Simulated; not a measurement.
# Al6Zr2, PBEsol with spin-orbit coupling: a self-consistent calculation at fixed positions

Program: an electronic-structure code (development build), plane waves with its own PAW datasets. The cell matches entry 2100751 of the Crystallography Open Database, at 1.015 times its volume per atom.

## Input

Lengths are in Å, energies in eV and positions fractional. Keys for the starting density, mixing and convergence are left out.

```yaml
crystal:
  lattice:
    - [-2.00973256, 2.00973256, 8.68507187]
    - [2.00973256, -2.00973256, 8.68507187]
    - [2.00973256, 2.00973256, -8.68507187]
  atoms:
    - { symbol: Al, position: [0.5, 0.0, 0.5] }
    - { symbol: Al, position: [0.0, 0.5, 0.5] }
    - { symbol: Al, position: [0.75, 0.25, 0.5] }
    - { symbol: Al, position: [0.25, 0.75, 0.5] }
    - { symbol: Al, position: [0.37498, 0.37498, 0.0] }
    - { symbol: Al, position: [0.62502, 0.62502, 0.0] }
    - { symbol: Zr, position: [0.11886, 0.11886, 0.0] }
    - { symbol: Zr, position: [0.88114, 0.88114, 0.0] }
kpoints:
  mp_grid: { grid: [5, 5, 6], shift: [0.0, 0.0, 0.0] }
magnetization:
  noncollinear: true
  spin_orbit: true
scf:
  occupations: { method: fermi_dirac }
hamiltonian:
  pseudopotentials: { kind: paw_fr }
  xc: pbesol
basis:
  ecutwfc: 420
```

## Result

- Free energy: -11410.2387 eV per cell, -1426.2798 eV per atom (its zero depends on the PAW datasets)
- Energy extrapolated to zero smearing: -11410.2019 eV per cell
- Valence electrons: 42
- k-points at the start of the run: 48
- Spin: spinor wavefunctions, with every site's spin moment under 0.01 μB

Electrons near each atom are the smooth valence density's integral over a sphere (radii in Å: Al 1.40, Zr 1.40). The spheres may overlap, only waves up to 11 Å⁻¹ are summed, and the values aren't ionic charges.

| Atom | Electrons |
|---|---|
| Al 1 | 2.24 |
| Al 2 | 2.24 |
| Al 3 | 2.11 |
| Al 4 | 2.11 |
| Al 5 | 2.20 |
| Al 6 | 2.20 |
| Zr 7 | 10.21 |
| Zr 8 | 10.21 |

Long-wave Fourier components of the smooth valence density, as its integral over the cell times exp(-iG·r), in electrons:

| h k l | d, Å | Re | Im |
|---|---|---|---|
| 1 1 -1 | 8.685 | 1.67 | 0.00 |
| 2 2 -2 | 4.343 | -13.7 | 0.00 |
| 0 1 0 | 3.916 | 9.75 | 0.00 |
| 0 1 -1 | 3.916 | 9.75 | 0.00 |
| 1 0 0 | 3.916 | 9.75 | 0.00 |
| 1 0 -1 | 3.916 | 9.75 | 0.00 |
| 1 2 -2 | 3.302 | -7.14 | 0.00 |
| 1 2 -1 | 3.302 | -7.14 | 0.00 |
| 2 1 -2 | 3.302 | -7.14 | 0.00 |
| 2 1 -1 | 3.302 | -7.14 | 0.00 |
| 3 3 -3 | 2.895 | -2.63 | 0.00 |
| 0 0 1 | 2.842 | 10.2 | 0.00 |
| 1 -1 0 | 2.842 | 10.2 | 0.00 |
| 0 2 -1 | 2.701 | 0.75 | 0.00 |

This state isn't known to be the ground state.
